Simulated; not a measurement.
# PFeO3, LC-ωPBE: a self-consistent calculation at fixed positions

Program: an electronic-structure code (development build), plane waves with its own PAW datasets. The cell is a known structure type with other elements put in, at an estimated volume. It was generated, and needn't be a real material.

## Input

Lengths are in Å, energies in eV and positions fractional. Keys for the starting density, mixing and convergence are left out.

```yaml
crystal:
  lattice:
    - [3.53082612, 0.0, 0.0]
    - [0.0, 3.53082612, 0.0]
    - [0.0, 0.0, 3.75777528]
  atoms:
    - { symbol: P, position: [0.0, 0.0, 0.0] }
    - { symbol: Fe, position: [0.5, 0.5, 0.539], spin: 4.0 }
    - { symbol: O, position: [0.5, 0.5, 0.114] }
    - { symbol: O, position: [0.5, 0.0, 0.617] }
    - { symbol: O, position: [0.0, 0.5, 0.617] }
kpoints:
  mp_grid: { grid: [5, 5, 5], shift: [0, 0, 0] }
magnetization:
  spin_polarized: true
scf:
  occupations: { method: fermi_dirac }
hamiltonian:
  pseudopotentials: { kind: paw }
  xc: lc_wpbe
basis:
  ecutwfc: 420
```

## Result

- Free energy: -6934.4719 eV per cell, -1386.8944 eV per atom (its zero depends on the PAW datasets)
- Energy extrapolated to zero smearing: -6934.4719 eV per cell
- Valence electrons: 39
- k-points at the start of the run: 18
- Spin: collinear
- Total spin moment of the cell: about 1.0 μB

Electrons near each atom are the smooth valence density's integral over a sphere (radii in Å: P 1.39, Fe 1.40, O 0.95). The spheres may overlap, only waves up to 11 Å⁻¹ are summed, and the values aren't ionic charges. The spin moments are the program's own, from other spheres that don't overlap.

| Atom | Electrons | Spin moment, μB |
|---|---|---|
| P 1 | 3.69 | 0.00 |
| Fe 2 | 18.70 | 0.74 |
| O 3 | 5.85 | 0.05 |
| O 4 | 5.79 | 0.01 |
| O 5 | 5.79 | 0.01 |

Long-wave Fourier components of the smooth valence density, as its integral over the cell times exp(-iG·r), in electrons:

| h k l | d, Å | Re | Im |
|---|---|---|---|
| 0 0 1 | 3.758 | -13.6 | 6.39 |
| 0 1 0 | 3.531 | -15.1 | 0.00 |
| 1 0 0 | 3.531 | -15.1 | 0.00 |
| 0 1 1 | 2.573 | 7.90 | 0.12 |
| 0 1 -1 | 2.573 | 7.90 | -0.12 |
| 1 0 1 | 2.573 | 7.90 | 0.12 |
| 1 0 -1 | 2.573 | 7.90 | -0.12 |
| 1 1 0 | 2.497 | 7.12 | 0.00 |
| 1 -1 0 | 2.497 | 6.95 | 0.00 |
| 1 1 1 | 2.079 | -0.98 | -4.36 |
| 1 1 -1 | 2.079 | -0.98 | 4.36 |
| 1 -1 1 | 2.079 | -0.96 | -4.38 |
| 1 -1 -1 | 2.079 | -0.96 | 4.38 |
| 0 0 2 | 1.879 | 8.00 | -12.0 |

This state isn't known to be the ground state. A hybrid can settle in a wrong state on a partly filled d or f shell, so these values are doubtful.
